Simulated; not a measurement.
# Hf2Pd2K2O6, a composed functional: a self-consistent calculation at fixed positions

Program: an electronic-structure code (development build), plane waves with its own PAW datasets. The cell is a known structure type with other elements put in, then strained and with its atoms displaced. It was generated, and needn't be a real material.

## Input

Lengths are in Å, energies in eV and positions fractional. Keys for the starting density, mixing and convergence are left out.

```yaml
crystal:
  lattice:
    - [0.005127, 3.828603, 0.000726]
    - [6.404327, -1.905719, -0.004579]
    - [1.852145, 0.001165, -6.912267]
  atoms:
    - { symbol: Hf, position: [0.658787, 0.311102, 0.917087] }
    - { symbol: Hf, position: [0.350625, 0.708282, 0.07578] }
    - { symbol: Pd, position: [0.995582, 0.013852, 0.219694] }
    - { symbol: Pd, position: [0.997097, 0.982543, 0.778009] }
    - { symbol: K, position: [0.353257, 0.715337, 0.555422] }
    - { symbol: K, position: [0.623103, 0.272392, 0.437956] }
    - { symbol: O, position: [0.839226, 0.663044, 0.861643] }
    - { symbol: O, position: [0.155671, 0.331806, 0.134412] }
    - { symbol: O, position: [0.485921, 0.984849, 0.796679] }
    - { symbol: O, position: [0.506023, 0.019285, 0.192341] }
    - { symbol: O, position: [0.163342, 0.305467, 0.720879] }
    - { symbol: O, position: [0.854308, 0.696633, 0.286981] }
kpoints:
  mp_grid: { grid: [5, 3, 3], shift: [0.0, 0.5, 0.5] }
magnetization:
  spin_polarized: false
scf:
  occupations: { method: fermi_dirac }
  lower_state_search: "off"
hamiltonian:
  pseudopotentials: { kind: paw }
  xc: { exchange: { rpbe: 0.16, pbe: 0.84 }, correlation: lda }
total_charge: 2
basis:
  ecutwfc: 420
```

## Result

- Free energy: -52269.0809 eV per cell, -4355.7567 eV per atom (its zero depends on the PAW datasets)
- Energy extrapolated to zero smearing: -52269.0769 eV per cell
- Valence electrons: 140
- k-points at the start of the run: 23
- Spin: not polarised

Electrons near each atom are the smooth valence density's integral over a sphere (radii in Å: Hf 1.40, Pd 1.40, K 1.40, O 0.95). The spheres may overlap, only waves up to 11 Å⁻¹ are summed, and the values aren't ionic charges.

| Atom | Electrons |
|---|---|
| Hf 1 | 23.49 |
| Hf 2 | 23.46 |
| Pd 3 | 17.93 |
| Pd 4 | 17.88 |
| K 5 | 7.89 |
| K 6 | 7.88 |
| O 7 | 5.68 |
| O 8 | 5.66 |
| O 9 | 5.79 |
| O 10 | 5.79 |
| O 11 | 5.62 |
| O 12 | 5.62 |

Long-wave Fourier components of the smooth valence density, as its integral over the cell times exp(-iG·r), in electrons:

| h k l | d, Å | Re | Im |
|---|---|---|---|
| 0 0 1 | 6.911 | 41.3 | 0.93 |
| 0 1 0 | 6.188 | 16.3 | 0.92 |
| 0 1 1 | 5.351 | 10.2 | -1.02 |
| 0 1 -1 | 4.110 | -16.3 | 2.24 |
| 1 0 0 | 3.660 | -2.03 | 0.18 |
| 1 -1 0 | 3.655 | -3.77 | -1.34 |
| 0 0 2 | 3.455 | -12.8 | 0.80 |
| 0 1 2 | 3.418 | -11.5 | -1.25 |
| 1 0 1 | 3.342 | -16.7 | 0.54 |
| 1 -1 -1 | 3.339 | -21.7 | -0.26 |
| 0 2 1 | 3.144 | -24.7 | 4.85 |
| 1 0 -1 | 3.137 | 1.27 | 0.81 |
| 1 -1 1 | 3.133 | 1.80 | 0.51 |
| 0 2 0 | 3.094 | -17.0 | 2.95 |

This state isn't known to be the ground state.
